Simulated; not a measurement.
# Mo6NaS8, r2SCAN: a self-consistent calculation at fixed positions

Program: an electronic-structure code (development build), plane waves with its own PAW datasets. The cell is a known structure type with other elements put in, then strained and with its atoms displaced. It was generated, and needn't be a real material.

## Input

Lengths are in Å, energies in eV and positions fractional. Keys for the starting density, mixing and convergence are left out.

```yaml
crystal:
  lattice:
    - [4.626017, 2.686657, 3.774613]
    - [-4.623784, 2.671911, 3.78231]
    - [-0.011654, -5.342185, 3.76687]
  atoms:
    - { symbol: Mo, position: [0.411077, 0.543037, 0.233045] }
    - { symbol: Mo, position: [0.250796, 0.420143, 0.566767] }
    - { symbol: Mo, position: [0.552546, 0.240919, 0.413605] }
    - { symbol: Mo, position: [0.5978, 0.43725, 0.765299] }
    - { symbol: Mo, position: [0.758222, 0.590192, 0.424803] }
    - { symbol: Mo, position: [0.451109, 0.746048, 0.602661] }
    - { symbol: Na, position: [0.999583, 0.0152, 0.991968] }
    - { symbol: S, position: [0.778268, 0.404533, 0.132497] }
    - { symbol: S, position: [0.112174, 0.770574, 0.383757] }
    - { symbol: S, position: [0.39215, 0.134172, 0.754814] }
    - { symbol: S, position: [0.221241, 0.632659, 0.901118] }
    - { symbol: S, position: [0.866945, 0.253093, 0.628875] }
    - { symbol: S, position: [0.615015, 0.870657, 0.241713] }
    - { symbol: S, position: [0.222853, 0.225488, 0.233122] }
    - { symbol: S, position: [0.769142, 0.780869, 0.786518] }
kpoints:
  mp_grid: { grid: [3, 3, 3], shift: [0.5, 0.0, 0.0] }
magnetization:
  spin_polarized: false
scf:
  occupations: { method: fermi_dirac, width: 0.0272 }
  lower_state_search: "off"
hamiltonian:
  pseudopotentials: { kind: paw }
  xc: r2scan
basis:
  ecutwfc: 500
```

## Result

- Free energy: -38551.1365 eV per cell, -2570.0758 eV per atom (its zero depends on the PAW datasets)
- Energy extrapolated to zero smearing: -38551.1245 eV per cell
- Valence electrons: 141
- k-points at the start of the run: 14
- Spin: not polarised

Electrons near each atom are the smooth valence density's integral over a sphere (radii in Å: Mo 1.40, Na 1.40, S 1.32). The spheres may overlap, only waves up to 11 Å⁻¹ are summed, and the values aren't ionic charges.

| Atom | Electrons |
|---|---|
| Mo 1 | 12.96 |
| Mo 2 | 12.99 |
| Mo 3 | 13.01 |
| Mo 4 | 13.06 |
| Mo 5 | 13.05 |
| Mo 6 | 12.94 |
| Na 7 | 8.34 |
| S 8 | 5.48 |
| S 9 | 5.31 |
| S 10 | 5.49 |
| S 11 | 5.33 |
| S 12 | 5.49 |
| S 13 | 5.43 |
| S 14 | 5.45 |
| S 15 | 5.39 |

Long-wave Fourier components of the smooth valence density, as its integral over the cell times exp(-iG·r), in electrons:

| h k l | d, Å | Re | Im |
|---|---|---|---|
| 1 0 0 | 6.547 | -31.7 | 1.47 |
| 0 1 0 | 6.544 | -33.7 | -0.79 |
| 0 0 1 | 6.537 | -29.0 | 0.29 |
| 1 0 -1 | 4.636 | 19.3 | 0.73 |
| 1 1 0 | 4.632 | 17.5 | 0.64 |
| 0 1 1 | 4.626 | 17.4 | 1.90 |
| 1 -1 0 | 4.625 | 20.2 | -1.20 |
| 0 1 -1 | 4.623 | 17.4 | -0.42 |
| 1 0 1 | 4.616 | 18.6 | -1.31 |
| 1 1 -1 | 3.784 | 6.41 | -3.98 |
| 1 -1 -1 | 3.782 | 7.04 | 3.01 |
| 1 1 1 | 3.775 | 14.4 | 0.30 |
| 1 -1 1 | 3.769 | 3.10 | -0.35 |
| 2 0 0 | 3.274 | 0.02 | -0.02 |

This state isn't known to be the ground state.
